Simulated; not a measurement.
# S4N4C4Ca2, a composed functional: a self-consistent calculation at fixed positions

Program: an electronic-structure code (development build), plane waves with its own PAW datasets. The cell is strained, with displaced atoms. It was generated, and needn't be a real material.

## Input

Lengths are in Å, energies in eV and positions fractional. Keys for the starting density, mixing and convergence are left out.

```yaml
crystal:
  lattice:
    - [4.936947, 3.345552, 0.053016]
    - [4.810294, -3.155946, 0.070398]
    - [0.01317, 0.023518, -8.019231]
  atoms:
    - { symbol: S, position: [0.73865, 0.859123, 0.326552] }
    - { symbol: S, position: [0.147472, 0.258542, 0.172732] }
    - { symbol: S, position: [0.267315, 0.139173, 0.676957] }
    - { symbol: S, position: [0.852565, 0.742078, 0.823987] }
    - { symbol: "N", position: [0.767841, 0.342151, 0.551083] }
    - { symbol: "N", position: [0.661747, 0.224953, 0.951178] }
    - { symbol: "N", position: [0.231529, 0.65534, 0.444844] }
    - { symbol: "N", position: [0.345085, 0.763485, 0.052391] }
    - { symbol: C, position: [0.97331, 0.25347, 0.600463] }
    - { symbol: C, position: [0.753585, 0.020146, 0.901016] }
    - { symbol: C, position: [0.026683, 0.750567, 0.399149] }
    - { symbol: C, position: [0.259711, 0.972573, 0.102886] }
    - { symbol: Ca, position: [0.601413, 0.402952, 0.248717] }
    - { symbol: Ca, position: [0.408677, 0.590153, 0.745608] }
kpoints:
  mp_grid: { grid: [3, 4, 3], shift: [0.5, 0.0, 0.5] }
magnetization:
  spin_polarized: false
scf:
  occupations: { method: methfessel_paxton, width: 0.2785 }
  lower_state_search: "off"
hamiltonian:
  pseudopotentials: { kind: paw }
  xc: { exchange: { rpw86: 0.84, slater: 0.16 }, correlation: pbe }
basis:
  ecutwfc: 420
```

## Result

- Free energy: -9823.0384 eV per cell, -701.6456 eV per atom (its zero depends on the PAW datasets)
- Energy extrapolated to zero smearing: -9823.0384 eV per cell
- Valence electrons: 80
- k-points at the start of the run: 19
- Spin: not polarised

Electrons near each atom are the smooth valence density's integral over a sphere (radii in Å: S 1.32, N 1.02, C 1.06, Ca 1.40). The spheres may overlap, only waves up to 11 Å⁻¹ are summed, and the values aren't ionic charges.

| Atom | Electrons |
|---|---|
| S 1 | 5.56 |
| S 2 | 5.69 |
| S 3 | 5.48 |
| S 4 | 5.73 |
| N 5 | 5.26 |
| N 6 | 5.37 |
| N 7 | 5.29 |
| N 8 | 5.32 |
| C 9 | 4.60 |
| C 10 | 4.96 |
| C 11 | 4.70 |
| C 12 | 4.86 |
| Ca 13 | 8.32 |
| Ca 14 | 8.31 |

Long-wave Fourier components of the smooth valence density, as the integral over the cell of the density times exp(-iG·r), in electrons:

| h k l | d, Å | Re | Im |
|---|---|---|---|
| 0 0 1 | 8.019 | -0.03 | -0.20 |
| 1 0 0 | 5.505 | -5.77 | 0.53 |
| 0 1 0 | 5.311 | -5.10 | -0.10 |
| 1 1 0 | 4.871 | 15.7 | 0.12 |
| 1 0 -1 | 4.541 | -7.96 | 0.28 |
| 1 0 1 | 4.536 | -6.75 | -0.01 |
| 0 1 -1 | 4.451 | 8.36 | -0.10 |
| 0 1 1 | 4.405 | 6.89 | -0.16 |
| 1 1 -1 | 4.184 | -0.08 | 0.24 |
| 1 1 1 | 4.143 | -0.37 | -0.27 |
| 0 0 2 | 4.009 | -5.88 | -0.47 |
| 1 -1 0 | 3.249 | -1.21 | 0.13 |
| 1 0 -2 | 3.243 | 18.3 | -0.70 |
| 1 0 2 | 3.239 | -4.92 | 0.86 |

This state isn't known to be the ground state.
